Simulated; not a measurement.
# CdH2Cl2, PBE: a self-consistent calculation at fixed positions

Program: an electronic-structure code (development build), plane waves with its own PAW datasets. The cell is a known structure type with other elements put in, at an estimated volume. It was generated, and needn't be a real material.

## Input

Lengths are in Å, energies in eV and positions fractional. Keys for the starting density, mixing and convergence are left out.

```yaml
crystal:
  lattice:
    - [4.058532, 4.113497, 0.0]
    - [4.058532, -4.113497, 0.0]
    - [0.0, 0.0, -3.929784]
  atoms:
    - { symbol: Cd, position: [0.0, 0.0, 0.0] }
    - { symbol: H, position: [0.25, 0.75, 0.0] }
    - { symbol: H, position: [0.75, 0.25, 0.0] }
    - { symbol: Cl, position: [0.226, 0.226, 0.5] }
    - { symbol: Cl, position: [0.774, 0.774, 0.5] }
kpoints:
  mp_grid: { grid: [3, 3, 5], shift: [0.0, 0.0, 0.0] }
magnetization:
  spin_polarized: false
scf:
  occupations: { method: fermi_dirac, width: 0.0193 }
  lower_state_search: "off"
hamiltonian:
  pseudopotentials: { kind: paw }
  xc: pbe
basis:
  ecutwfc: 420
```

## Result

- Free energy: -10443.2996 eV per cell, -2088.6599 eV per atom (its zero depends on the PAW datasets)
- Energy extrapolated to zero smearing: -10443.2978 eV per cell
- Valence electrons: 36
- k-points at the start of the run: 12
- Spin: not polarised

Electrons near each atom are the smooth valence density's integral over a sphere (radii in Å: Cd 1.40, H 0.66, Cl 1.28). The spheres may overlap, only waves up to 11 Å⁻¹ are summed, and the values aren't ionic charges.

| Atom | Electrons |
|---|---|
| Cd 1 | 18.55 |
| H 2 | 0.48 |
| H 3 | 0.48 |
| Cl 4 | 6.07 |
| Cl 5 | 6.07 |

Long-wave Fourier components of the smooth valence density, as its integral over the cell times exp(-iG·r), in electrons:

| h k l | d, Å | Re | Im |
|---|---|---|---|
| 0 1 0 | 5.778 | 19.3 | 0.00 |
| 1 0 0 | 5.778 | 19.3 | 0.00 |
| 1 -1 0 | 4.114 | 23.8 | 0.00 |
| 1 1 0 | 4.059 | 7.99 | 0.00 |
| 0 0 1 | 3.930 | 7.46 | 0.00 |
| 0 1 1 | 3.249 | 12.9 | 0.00 |
| 0 1 -1 | 3.249 | 12.9 | 0.00 |
| 1 0 1 | 3.249 | 12.9 | 0.00 |
| 1 0 -1 | 3.249 | 12.9 | 0.00 |
| 0 2 0 | 2.889 | 5.75 | 0.00 |
| 2 0 0 | 2.889 | 5.75 | 0.00 |
| 1 -1 1 | 2.841 | 5.41 | 0.00 |
| 1 -1 -1 | 2.841 | 5.41 | 0.00 |
| 1 1 1 | 2.823 | 20.1 | 0.00 |

This state isn't known to be the ground state.
